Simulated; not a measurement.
# Ga2F6, a composed functional: a self-consistent calculation at fixed positions

Program: an electronic-structure code (development build), plane waves with its own PAW datasets. The cell is a known structure type with other elements put in, at an estimated volume. It was generated, and needn't be a real material.

## Input

Lengths are in Å, energies in eV and positions fractional. Keys for the starting density, mixing and convergence are left out.

```yaml
crystal:
  lattice:
    - [5.068823, 0.0, 0.0]
    - [-2.534412, 4.389732, 0.0]
    - [-2.534412, 1.46324, 4.265121]
  atoms:
    - { symbol: Ga, position: [0.0, 0.0, 0.0] }
    - { symbol: Ga, position: [0.5, 0.5, 0.5] }
    - { symbol: F, position: [0.6775, 0.75, 0.75] }
    - { symbol: F, position: [0.25, 0.1775, 0.75] }
    - { symbol: F, position: [0.8225, 0.3225, 0.75] }
    - { symbol: F, position: [0.3225, 0.25, 0.25] }
    - { symbol: F, position: [0.75, 0.8225, 0.25] }
    - { symbol: F, position: [0.1775, 0.6775, 0.25] }
kpoints:
  mp_grid: { grid: [4, 4, 4], shift: [0.0, 0.0, 0.0] }
magnetization:
  spin_polarized: false
scf:
  occupations: { method: fermi_dirac }
  lower_state_search: "off"
hamiltonian:
  pseudopotentials: { kind: paw }
  xc:
    exchange: { pbe: { weight: 1.0, kappa: 0.981, mu: 0.1845 } }
    correlation: { pbe: { weight: 1.0, beta: 0.0665 } }
basis:
  ecutwfc: 420
```

## Result

- Free energy: -12374.1396 eV per cell, -1546.7675 eV per atom (its zero depends on the PAW datasets)
- Energy extrapolated to zero smearing: -12374.1396 eV per cell
- Valence electrons: 68
- k-points at the start of the run: 13
- Spin: not polarised

Electrons near each atom are the smooth valence density's integral over a sphere (radii in Å: Ga 1.40, F 0.96). The spheres may overlap, only waves up to 11 Å⁻¹ are summed, and the values aren't ionic charges.

| Atom | Electrons |
|---|---|
| Ga 1 | 13.72 |
| Ga 2 | 13.72 |
| F 3 | 6.81 |
| F 4 | 6.81 |
| F 5 | 6.81 |
| F 6 | 6.81 |
| F 7 | 6.81 |
| F 8 | 6.81 |

Long-wave Fourier components of the smooth valence density, as its integral over the cell times exp(-iG·r), in electrons:

| h k l | d, Å | Re | Im |
|---|---|---|---|
| 1 -1 0 | 3.620 | 28.8 | 0.00 |
| 1 0 -1 | 3.620 | 28.8 | 0.00 |
| 0 1 1 | 3.620 | 28.8 | 0.00 |
| 1 0 1 | 2.585 | 8.49 | 0.00 |
| 0 1 -1 | 2.585 | 8.49 | 0.00 |
| 1 -1 -2 | 2.585 | 8.49 | 0.00 |
| 2 -1 -1 | 2.534 | 4.63 | 0.00 |
| 1 -2 -1 | 2.534 | 4.63 | 0.00 |
| 1 1 0 | 2.534 | 4.63 | 0.00 |
| 2 -1 0 | 2.179 | -14.6 | 0.00 |
| 2 -1 -2 | 2.179 | 14.6 | 0.00 |
| 1 1 1 | 2.179 | 14.6 | 0.00 |
| 1 1 -1 | 2.179 | -14.6 | 0.00 |
| 1 -2 0 | 2.179 | 14.6 | 0.00 |

This state isn't known to be the ground state.
